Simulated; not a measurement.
# YbSn3, a composed functional: a self-consistent calculation at fixed positions

Program: an electronic-structure code (development build), plane waves with its own PAW datasets. The cell is a known structure type with other elements put in, at an estimated volume. It was generated, and needn't be a real material.

## Input

Lengths are in Å, energies in eV and positions fractional. Keys for the starting density, mixing and convergence are left out.

```yaml
crystal:
  lattice:
    - [4.689759, 0.0, 0.0]
    - [0.0, 4.689759, 0.0]
    - [0.0, 0.0, 4.689759]
  atoms:
    - { symbol: Yb, position: [0.0, 0.0, 0.0] }
    - { symbol: Sn, position: [0.0, 0.5, 0.5] }
    - { symbol: Sn, position: [0.5, 0.0, 0.5] }
    - { symbol: Sn, position: [0.5, 0.5, 0.0] }
kpoints:
  mp_grid: { grid: [4, 4, 4], shift: [0.0, 0.0, 0.0] }
magnetization:
  spin_polarized: false
scf:
  occupations: { method: fermi_dirac }
  lower_state_search: standard
hamiltonian:
  pseudopotentials: { kind: paw }
  xc: { exchange: r2scan, correlation: pbe }
basis:
  ecutwfc: 500
```

## Result

- Free energy: -31919.7801 eV per cell, -7979.9450 eV per atom (its zero depends on the PAW datasets)
- Energy extrapolated to zero smearing: -31919.7279 eV per cell
- Valence electrons: 66
- k-points at the start of the run: 10
- Spin: not polarised

Electrons near each atom are the smooth valence density's integral over a sphere (radii in Å: Yb 1.40, Sn 1.40). The spheres may overlap, only waves up to 11 Å⁻¹ are summed, and the values aren't ionic charges.

| Atom | Electrons |
|---|---|
| Yb 1 | 22.03 |
| Sn 2 | 12.19 |
| Sn 3 | 12.19 |
| Sn 4 | 12.19 |

Long-wave Fourier components of the smooth valence density, as its integral over the cell times exp(-iG·r), in electrons:

| h k l | d, Å | Re | Im |
|---|---|---|---|
| 0 0 1 | 4.690 | 9.15 | 0.00 |
| 0 1 0 | 4.690 | 9.15 | 0.00 |
| 1 0 0 | 4.690 | 9.15 | 0.00 |
| 0 1 1 | 3.316 | 8.45 | 0.00 |
| 0 1 -1 | 3.316 | 8.45 | 0.00 |
| 1 0 1 | 3.316 | 8.45 | 0.00 |
| 1 0 -1 | 3.316 | 8.45 | 0.00 |
| 1 1 0 | 3.316 | 8.45 | 0.00 |
| 1 -1 0 | 3.316 | 8.45 | 0.00 |
| 1 1 1 | 2.708 | 37.6 | 0.00 |
| 1 1 -1 | 2.708 | 37.6 | 0.00 |
| 1 -1 1 | 2.708 | 37.6 | 0.00 |
| 1 -1 -1 | 2.708 | 37.6 | 0.00 |
| 0 0 2 | 2.345 | 32.8 | 0.00 |

This state isn't known to be the ground state.
